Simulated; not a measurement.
# La3Br3Ga, a composed functional: a self-consistent calculation at fixed positions

Program: an electronic-structure code (development build), plane waves with its own PAW datasets. The cell is strained, with displaced atoms. It was generated, and needn't be a real material.

## Input

Lengths are in Å, energies in eV and positions fractional. Keys for the starting density, mixing and convergence are left out.

```yaml
crystal:
  lattice:
    - [6.121987, -0.025868, -0.00068]
    - [-0.025868, 6.028176, 0.009718]
    - [-0.00068, 0.009718, 6.119889]
  atoms:
    - { symbol: La, position: [0.506445, 0.503366, 0.995326] }
    - { symbol: La, position: [0.999932, 0.502552, 0.488183] }
    - { symbol: La, position: [0.496098, 0.007601, 0.499742] }
    - { symbol: Br, position: [0.508328, 0.996946, 0.993035] }
    - { symbol: Br, position: [0.990457, 0.483423, 0.995939] }
    - { symbol: Br, position: [0.987753, 0.99358, 0.514056] }
    - { symbol: Ga, position: [0.506514, 0.491657, 0.48717] }
kpoints:
  mp_grid: { grid: [3, 3, 3], shift: [0.0, 0.0, 0.0] }
magnetization:
  spin_polarized: false
scf:
  occupations: { method: tetrahedron }
  lower_state_search: "off"
hamiltonian:
  pseudopotentials: { kind: paw }
  xc: { exchange: slater, correlation: pbe }
basis:
  ecutwfc: 420
```

## Result

- Free energy: -29678.6422 eV per cell, -4239.8060 eV per atom (its zero depends on the PAW datasets)
- Valence electrons: 67
- k-points at the start of the run: 14
- Spin: not polarised

Electrons near each atom are the smooth valence density's integral over a sphere (radii in Å: La 1.40, Br 1.40, Ga 1.40). The spheres may overlap, only waves up to 11 Å⁻¹ are summed, and the values aren't ionic charges.

| Atom | Electrons |
|---|---|
| La 1 | 8.18 |
| La 2 | 8.18 |
| La 3 | 8.18 |
| Br 4 | 6.08 |
| Br 5 | 6.07 |
| Br 6 | 6.09 |
| Ga 7 | 12.09 |

Long-wave Fourier components of the smooth valence density, as its integral over the cell times exp(-iG·r), in electrons:

| h k l | d, Å | Re | Im |
|---|---|---|---|
| 1 0 0 | 6.122 | -14.6 | 1.71 |
| 0 0 1 | 6.120 | -14.5 | -0.46 |
| 0 1 0 | 6.028 | -14.5 | -0.96 |
| 1 0 -1 | 4.329 | 0.04 | -0.40 |
| 1 0 1 | 4.328 | 0.00 | 0.68 |
| 1 -1 0 | 4.314 | 0.01 | -1.01 |
| 0 1 1 | 4.301 | -0.02 | 1.98 |
| 0 1 -1 | 4.288 | 0.10 | -1.31 |
| 1 1 0 | 4.277 | 0.10 | -0.08 |
| 1 -1 -1 | 3.530 | -5.43 | 1.75 |
| 1 -1 1 | 3.522 | -5.64 | 1.35 |
| 1 1 1 | 3.509 | -5.51 | -1.74 |
| 1 1 -1 | 3.502 | -5.51 | -1.33 |
| 2 0 0 | 3.061 | 30.0 | -0.39 |

This state isn't known to be the ground state.
